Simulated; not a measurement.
# RbBr, a composed functional: a self-consistent calculation at fixed positions

Program: an electronic-structure code (development build), plane waves with its own PAW datasets. The cell is a known structure type with other elements put in, at an estimated volume. It was generated, and needn't be a real material.

## Input

Lengths are in Å, energies in eV and positions fractional. Keys for the starting density, mixing and convergence are left out.

```yaml
crystal:
  lattice:
    - [4.250795, 0.0, 0.0]
    - [0.0, 4.250795, 0.0]
    - [0.0, 0.0, 4.250795]
  atoms:
    - { symbol: Rb, position: [0.0, 0.0, 0.0] }
    - { symbol: Br, position: [0.5, 0.5, 0.5] }
kpoints:
  mp_grid: { grid: [4, 4, 4], shift: [0.5, 0.5, 0.5] }
magnetization:
  spin_polarized: false
scf:
  occupations: { method: fermi_dirac }
  lower_state_search: "off"
hamiltonian:
  pseudopotentials: { kind: paw }
  xc:
    exchange: { pbe: { weight: 1.0, kappa: 0.923, mu: 0.1417 } }
    correlation: { pbe: { weight: 1.0, beta: 0.0837 } }
basis:
  ecutwfc: 420
```

## Result

- Free energy: -5957.6608 eV per cell, -2978.8304 eV per atom (its zero depends on the PAW datasets)
- Energy extrapolated to zero smearing: -5957.6608 eV per cell
- Valence electrons: 16
- k-points at the start of the run: 4
- Spin: not polarised

Electrons near each atom are the smooth valence density's integral over a sphere (radii in Å: Rb 1.40, Br 1.40). The spheres may overlap, only waves up to 11 Å⁻¹ are summed, and the values aren't ionic charges.

| Atom | Electrons |
|---|---|
| Rb 1 | 7.44 |
| Br 2 | 6.07 |

Long-wave Fourier components of the smooth valence density, as its integral over the cell times exp(-iG·r), in electrons:

| h k l | d, Å | Re | Im |
|---|---|---|---|
| 0 0 1 | 4.251 | 1.16 | 0.00 |
| 0 1 0 | 4.251 | 1.16 | 0.00 |
| 1 0 0 | 4.251 | 1.16 | 0.00 |
| 0 1 1 | 3.006 | 7.07 | 0.00 |
| 0 1 -1 | 3.006 | 7.07 | 0.00 |
| 1 0 1 | 3.006 | 7.07 | 0.00 |
| 1 0 -1 | 3.006 | 7.07 | 0.00 |
| 1 1 0 | 3.006 | 7.07 | 0.00 |
| 1 -1 0 | 3.006 | 7.07 | 0.00 |
| 1 1 1 | 2.454 | 1.36 | 0.00 |
| 1 1 -1 | 2.454 | 1.36 | 0.00 |
| 1 -1 1 | 2.454 | 1.36 | 0.00 |
| 1 -1 -1 | 2.454 | 1.36 | 0.00 |
| 0 0 2 | 2.125 | 3.17 | 0.00 |

This state isn't known to be the ground state.
